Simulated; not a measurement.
# EuNiO6Ba, PBE: a self-consistent calculation at fixed positions

Program: an electronic-structure code (development build), plane waves with its own PAW datasets. The cell is a crystal's, with a point defect. It was generated, and needn't be a real material.

## Input

Lengths are in Å, energies in eV and positions fractional. Keys for the starting density, mixing and convergence are left out.

```yaml
crystal:
  lattice:
    - [-0.004819, 4.231111, 4.223294]
    - [4.208396, -0.026815, 4.245289]
    - [4.208686, 4.253397, -0.027105]
  atoms:
    - { symbol: Eu, position: [0.495103, 0.497941, 0.506572] }
    - { symbol: Ni, position: [0.985873, 0.009677, 0.000127] }
    - { symbol: O, position: [0.746889, 0.251302, 0.258576] }
    - { symbol: O, position: [0.255202, 0.742027, 0.249809] }
    - { symbol: O, position: [0.240385, 0.748051, 0.75901] }
    - { symbol: O, position: [0.749067, 0.244151, 0.749115] }
    - { symbol: O, position: [0.247207, 0.250932, 0.763574] }
    - { symbol: O, position: [0.731866, 0.759502, 0.251002] }
    - { symbol: Ba, position: [0.758413, 0.745827, 0.740888] }
kpoints:
  mp_grid: { grid: [4, 4, 4], shift: [0.5, 0.0, 0.5] }
magnetization:
  spin_polarized: false
scf:
  occupations: { method: fermi_dirac }
  lower_state_search: "off"
hamiltonian:
  pseudopotentials: { kind: paw }
  xc: pbe
basis:
  ecutwfc: 420
```

## Result

- Free energy: -23951.8318 eV per cell, -2661.3146 eV per atom (its zero depends on the PAW datasets)
- Energy extrapolated to zero smearing: -23951.5234 eV per cell
- Valence electrons: 81
- k-points at the start of the run: 32
- Spin: not polarised

Electrons near each atom are the smooth valence density's integral over a sphere (radii in Å: Eu 1.40, Ni 1.38, O 0.95, Ba 1.40). The spheres may overlap, only waves up to 11 Å⁻¹ are summed, and the values aren't ionic charges.

| Atom | Electrons |
|---|---|
| Eu 1 | 15.39 |
| Ni 2 | 17.27 |
| O 3 | 5.48 |
| O 4 | 5.45 |
| O 5 | 5.47 |
| O 6 | 5.48 |
| O 7 | 5.47 |
| O 8 | 5.46 |
| Ba 9 | 7.33 |

Long-wave Fourier components of the smooth valence density, as its integral over the cell times exp(-iG·r), in electrons:

| h k l | d, Å | Re | Im |
|---|---|---|---|
| 0 0 1 | 4.912 | 2.67 | 6.73 |
| 0 1 0 | 4.912 | 2.51 | 5.08 |
| 1 0 0 | 4.879 | 2.37 | 7.14 |
| 1 1 1 | 4.871 | 1.65 | -5.77 |
| 1 0 1 | 4.255 | 32.1 | 1.34 |
| 1 1 0 | 4.248 | 32.2 | 1.51 |
| 0 1 1 | 4.211 | 32.1 | -1.51 |
| 0 1 -1 | 3.024 | 17.5 | -0.36 |
| 1 -1 0 | 2.995 | 17.2 | 2.93 |
| 1 0 -1 | 2.992 | 17.4 | -0.48 |
| 1 1 2 | 2.992 | 17.3 | 0.06 |
| 2 1 1 | 2.989 | 17.3 | 1.39 |
| 1 2 1 | 2.989 | 17.4 | 1.07 |
| 1 -1 1 | 2.572 | 5.35 | 4.50 |

This state isn't known to be the ground state.
